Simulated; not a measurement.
# AgO2Cu, a composed functional: a self-consistent calculation at fixed positions

Program: an electronic-structure code (development build), plane waves with its own PAW datasets. The cell is a known structure type with other elements put in, at an estimated volume. It was generated, and needn't be a real material.

## Input

Lengths are in Å, energies in eV and positions fractional. Keys for the starting density, mixing and convergence are left out.

```yaml
crystal:
  lattice:
    - [3.105848, 0.0, 0.0]
    - [-1.552924, 2.689746, 0.0]
    - [-1.552924, 0.896579, 6.332769]
  atoms:
    - { symbol: Ag, position: [0.0, 0.0, 0.0], spin: 0.0 }
    - { symbol: O, position: [0.1112, 0.8888, 0.3336], spin: 0.0 }
    - { symbol: O, position: [0.8888, 0.1112, 0.6664], spin: 0.0 }
    - { symbol: Cu, position: [0.5, 0.5, 0.5], spin: 1.0 }
kpoints:
  mp_grid: { grid: [7, 7, 3], shift: [0, 0, 0] }
magnetization:
  spin_polarized: true
scf:
  occupations: { method: fermi_dirac }
hamiltonian:
  pseudopotentials: { kind: paw }
  xc:
    exchange: pbe
    correlation: pbe
    exx: { coeff: 0.167, omega: 0.205 }
basis:
  ecutwfc: 420
```

## Result

- Free energy: -15347.6106 eV per cell, -3836.9027 eV per atom (its zero depends on the PAW datasets)
- Energy extrapolated to zero smearing: -15347.6071 eV per cell
- Valence electrons: 50
- k-points at the start of the run: 44
- Spin: collinear
- Total spin moment of the cell: about 2.0 μB

Electrons near each atom are the smooth valence density's integral over a sphere (radii in Å: Ag 1.40, O 0.95, Cu 1.40). The spheres may overlap, only waves up to 11 Å⁻¹ are summed, and the values aren't ionic charges. The spin moments are the program's own, from other spheres that don't overlap.

| Atom | Electrons | Spin moment, μB |
|---|---|---|
| Ag 1 | 18.07 | 0.06 |
| O 2 | 5.59 | 0.48 |
| O 3 | 5.59 | 0.48 |
| Cu 4 | 18.66 | 0.95 |

Long-wave Fourier components of the smooth valence density, as the integral over the cell of the density times exp(-iG·r), in electrons:

| h k l | d, Å | Re | Im |
|---|---|---|---|
| 0 0 1 | 6.333 | -6.17 | 0.00 |
| 0 0 2 | 3.166 | 23.2 | 0.00 |
| 0 1 0 | 2.663 | 4.13 | 0.00 |
| 1 -1 -1 | 2.663 | 4.13 | 0.00 |
| 1 0 0 | 2.663 | 4.13 | 0.00 |
| 0 1 1 | 2.588 | 25.9 | 0.00 |
| 1 -1 0 | 2.588 | 25.9 | 0.00 |
| 1 0 -1 | 2.588 | 25.9 | 0.00 |
| 0 1 -1 | 2.341 | 16.0 | 0.00 |
| 1 -1 -2 | 2.341 | 16.0 | 0.00 |
| 1 0 1 | 2.341 | 16.0 | 0.00 |
| 0 1 2 | 2.195 | -8.92 | 0.00 |
| 1 0 -2 | 2.195 | -8.92 | 0.00 |
| 1 -1 1 | 2.195 | -8.92 | 0.00 |

This state isn't known to be the ground state.
